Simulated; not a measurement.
# Lu4La4Mg2, PBE: a self-consistent calculation at fixed positions

Program: an electronic-structure code (development build), plane waves with its own PAW datasets. The cell is a known structure type with other elements put in, at an estimated volume. It was generated, and needn't be a real material.

## Input

Lengths are in Å, energies in eV and positions fractional. Keys for the starting density, mixing and convergence are left out.

```yaml
crystal:
  lattice:
    - [8.432057, 0.0, 0.0]
    - [0.0, 8.432057, 0.0]
    - [0.0, 0.0, 4.21885]
  atoms:
    - { symbol: Lu, position: [0.3805, 0.8805, 0.0] }
    - { symbol: Lu, position: [0.1195, 0.3805, 0.0] }
    - { symbol: Lu, position: [0.6195, 0.1195, 0.0] }
    - { symbol: Lu, position: [0.8805, 0.6195, 0.0] }
    - { symbol: La, position: [0.17368, 0.67368, 0.5] }
    - { symbol: La, position: [0.32632, 0.17368, 0.5] }
    - { symbol: La, position: [0.82632, 0.32632, 0.5] }
    - { symbol: La, position: [0.67368, 0.82632, 0.5] }
    - { symbol: Mg, position: [0.0, 0.0, 0.0] }
    - { symbol: Mg, position: [0.5, 0.5, 0.0] }
kpoints:
  mp_grid: { grid: [2, 2, 4], shift: [0.5, 0.5, 0.5] }
magnetization:
  spin_polarized: false
scf:
  occupations: { method: methfessel_paxton, width: 0.1721 }
  lower_state_search: "off"
hamiltonian:
  pseudopotentials: { kind: paw }
  xc: pbe
basis:
  ecutwfc: 420
```

## Result

- Free energy: -87774.9100 eV per cell, -8777.4910 eV per atom (its zero depends on the PAW datasets)
- Energy extrapolated to zero smearing: -87774.9189 eV per cell
- Valence electrons: 164
- k-points at the start of the run: 2
- Spin: not polarised

Electrons near each atom are the smooth valence density's integral over a sphere (radii in Å: Lu 1.40, La 1.40, Mg 1.40). The spheres may overlap, only waves up to 11 Å⁻¹ are summed, and the values aren't ionic charges.

| Atom | Electrons |
|---|---|
| Lu 1 | 23.05 |
| Lu 2 | 23.05 |
| Lu 3 | 23.05 |
| Lu 4 | 23.05 |
| La 5 | 8.33 |
| La 6 | 8.33 |
| La 7 | 8.33 |
| La 8 | 8.33 |
| Mg 9 | 8.84 |
| Mg 10 | 8.84 |

Long-wave Fourier components of the smooth valence density, as its integral over the cell times exp(-iG·r), in electrons:

| h k l | d, Å | Re | Im |
|---|---|---|---|
| 1 1 0 | 5.962 | -37.0 | 0.00 |
| 1 -1 0 | 5.962 | -37.0 | 0.00 |
| 0 0 1 | 4.219 | 71.7 | 0.00 |
| 0 2 0 | 4.216 | 7.58 | 0.00 |
| 2 0 0 | 4.216 | 7.58 | 0.00 |
| 1 2 0 | 3.771 | 36.3 | 0.00 |
| 1 -2 0 | 3.771 | -36.3 | 0.00 |
| 2 1 0 | 3.771 | -36.3 | 0.00 |
| 2 -1 0 | 3.771 | 36.3 | 0.00 |
| 1 1 1 | 3.444 | -20.2 | 0.00 |
| 1 1 -1 | 3.444 | -20.2 | 0.00 |
| 1 -1 1 | 3.444 | -20.2 | 0.00 |
| 1 -1 -1 | 3.444 | -20.2 | 0.00 |
| 0 2 1 | 2.982 | 27.9 | 0.00 |

This state isn't known to be the ground state.
